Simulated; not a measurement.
# Rb4Pb2Cd2, r2SCAN: a self-consistent calculation at fixed positions

Program: an electronic-structure code (development build), plane waves with its own PAW datasets. The cell is a known structure type with other elements put in, then strained and with its atoms displaced. It was generated, and needn't be a real material.

## Input

Lengths are in Å, energies in eV and positions fractional. Keys for the starting density, mixing and convergence are left out.

```yaml
crystal:
  lattice:
    - [-6.504861, 0.004342, -0.011053]
    - [0.012266, -4.244164, 5.427444]
    - [0.006483, 4.318171, 5.485556]
  atoms:
    - { symbol: Rb, position: [0.75412, 0.316679, 0.023789] }
    - { symbol: Rb, position: [0.228441, 0.018479, 0.284263] }
    - { symbol: Rb, position: [0.747757, 0.952136, 0.710547] }
    - { symbol: Rb, position: [0.257827, 0.676753, 0.970809] }
    - { symbol: Pb, position: [0.751894, 0.736067, 0.239763] }
    - { symbol: Pb, position: [0.238846, 0.242409, 0.735275] }
    - { symbol: Cd, position: [0.991916, 0.480445, 0.499007] }
    - { symbol: Cd, position: [0.497522, 0.510546, 0.48874] }
kpoints:
  mp_grid: { grid: [3, 3, 3], shift: [0.5, 0.5, 0.5] }
magnetization:
  spin_polarized: false
scf:
  occupations: { method: fermi_dirac }
  lower_state_search: "off"
hamiltonian:
  pseudopotentials: { kind: paw }
  xc: r2scan
basis:
  ecutwfc: 500
```

## Result

- Free energy: -53491.5184 eV per cell, -6686.4398 eV per atom (its zero depends on the PAW datasets)
- Energy extrapolated to zero smearing: -53491.5134 eV per cell
- Valence electrons: 104
- k-points at the start of the run: 14
- Spin: not polarised

Electrons near each atom are the smooth valence density's integral over a sphere (radii in Å: Rb 1.40, Pb 1.40, Cd 1.40). The spheres may overlap, only waves up to 11 Å⁻¹ are summed, and the values aren't ionic charges.

| Atom | Electrons |
|---|---|
| Rb 1 | 7.47 |
| Rb 2 | 7.47 |
| Rb 3 | 7.47 |
| Rb 4 | 7.47 |
| Pb 5 | 12.24 |
| Pb 6 | 12.22 |
| Cd 7 | 18.85 |
| Cd 8 | 18.82 |

Long-wave Fourier components of the smooth valence density, as its integral over the cell times exp(-iG·r), in electrons:

| h k l | d, Å | Re | Im |
|---|---|---|---|
| 0 0 1 | 6.781 | -25.7 | -1.25 |
| 0 1 0 | 6.692 | -28.7 | 0.14 |
| 1 0 0 | 6.505 | 1.69 | 0.74 |
| 0 1 1 | 5.456 | 44.2 | 4.75 |
| 1 0 -1 | 4.697 | -11.9 | 0.20 |
| 1 0 1 | 4.692 | 11.1 | 1.65 |
| 1 -1 0 | 4.672 | 13.6 | 2.35 |
| 1 1 0 | 4.657 | -11.7 | -6.29 |
| 0 1 -1 | 4.281 | 8.20 | -0.14 |
| 1 -1 -1 | 4.187 | 1.62 | -1.16 |
| 1 1 1 | 4.173 | -0.54 | 0.71 |
| 1 -1 1 | 3.578 | -21.0 | -2.93 |
| 1 1 -1 | 3.574 | 19.5 | 5.49 |
| 0 0 2 | 3.390 | 12.7 | -0.38 |

This state isn't known to be the ground state.
